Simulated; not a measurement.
# IrLiGa2, LDA: a self-consistent calculation at fixed positions

Program: an electronic-structure code (development build), plane waves with its own PAW datasets. The cell is a slab in vacuum. It was generated, and needn't be a real material.

## Input

Lengths are in Å, energies in eV and positions fractional. Keys for the starting density, mixing and convergence are left out.

```yaml
crystal:
  lattice:
    - [4.177617, 0.0, 0.0]
    - [1.989792, -3.638128, 0.0]
    - [0.0, 0.0, 19.95250145]
  atoms:
    - { symbol: Ir, position: [0.009684, 0.080437, 0.42601175] }
    - { symbol: Li, position: [0.695235, 0.774935, 0.5239754] }
    - { symbol: Ga, position: [0.29526, 0.478362, 0.4694648] }
    - { symbol: Ga, position: [0.962846, 0.157226, 0.57398825] }
kpoints:
  mp_grid: { grid: [5, 5, 1], shift: [0.5, 0.0, 0.0] }
magnetization:
  spin_polarized: false
scf:
  occupations: { method: cold, width: 0.0418 }
  lower_state_search: "off"
hamiltonian:
  pseudopotentials: { kind: paw }
  xc: lda
efield:
  axis: 3
  dipole_correction: true
basis:
  ecutwfc: 420
```

## Result

- Free energy: -19275.6840 eV per cell, -4818.9210 eV per atom (its zero depends on the PAW datasets)
- Energy extrapolated to zero smearing: -19275.6838 eV per cell
- Valence electrons: 46
- k-points at the start of the run: 13
- Spin: not polarised

Electrons near each atom are the smooth valence density's integral over a sphere (radii in Å: Ir 1.40, Li 1.40, Ga 1.40). The spheres may overlap, only waves up to 11 Å⁻¹ are summed, and the values aren't ionic charges.

| Atom | Electrons |
|---|---|
| Ir 1 | 15.75 |
| Li 2 | 2.87 |
| Ga 3 | 12.19 |
| Ga 4 | 11.72 |

Long-wave Fourier components of the smooth valence density, as the integral over the cell of the density times exp(-iG·r), in electrons:

| h k l | d, Å | Re | Im |
|---|---|---|---|
| 0 0 1 | 19.953 | -42.0 | -3.78 |
| 0 0 2 | 9.976 | 31.3 | 6.81 |
| 0 0 3 | 6.651 | -17.1 | -8.61 |
| 0 0 4 | 4.988 | 2.97 | 9.14 |
| 0 0 5 | 3.990 | 7.94 | -8.75 |
| 1 0 0 | 3.665 | 17.9 | -6.08 |
| 0 1 0 | 3.638 | 6.14 | -13.2 |
| 1 0 1 | 3.605 | -19.0 | 5.65 |
| 1 0 -1 | 3.605 | -12.1 | 6.44 |
| 1 1 0 | 3.580 | 16.4 | -3.49 |
| 0 1 1 | 3.579 | -3.94 | 11.5 |
| 0 1 -1 | 3.579 | -5.27 | 11.9 |
| 1 1 1 | 3.524 | -12.3 | 0.62 |
| 1 1 -1 | 3.524 | -16.7 | 3.93 |

This state isn't known to be the ground state.
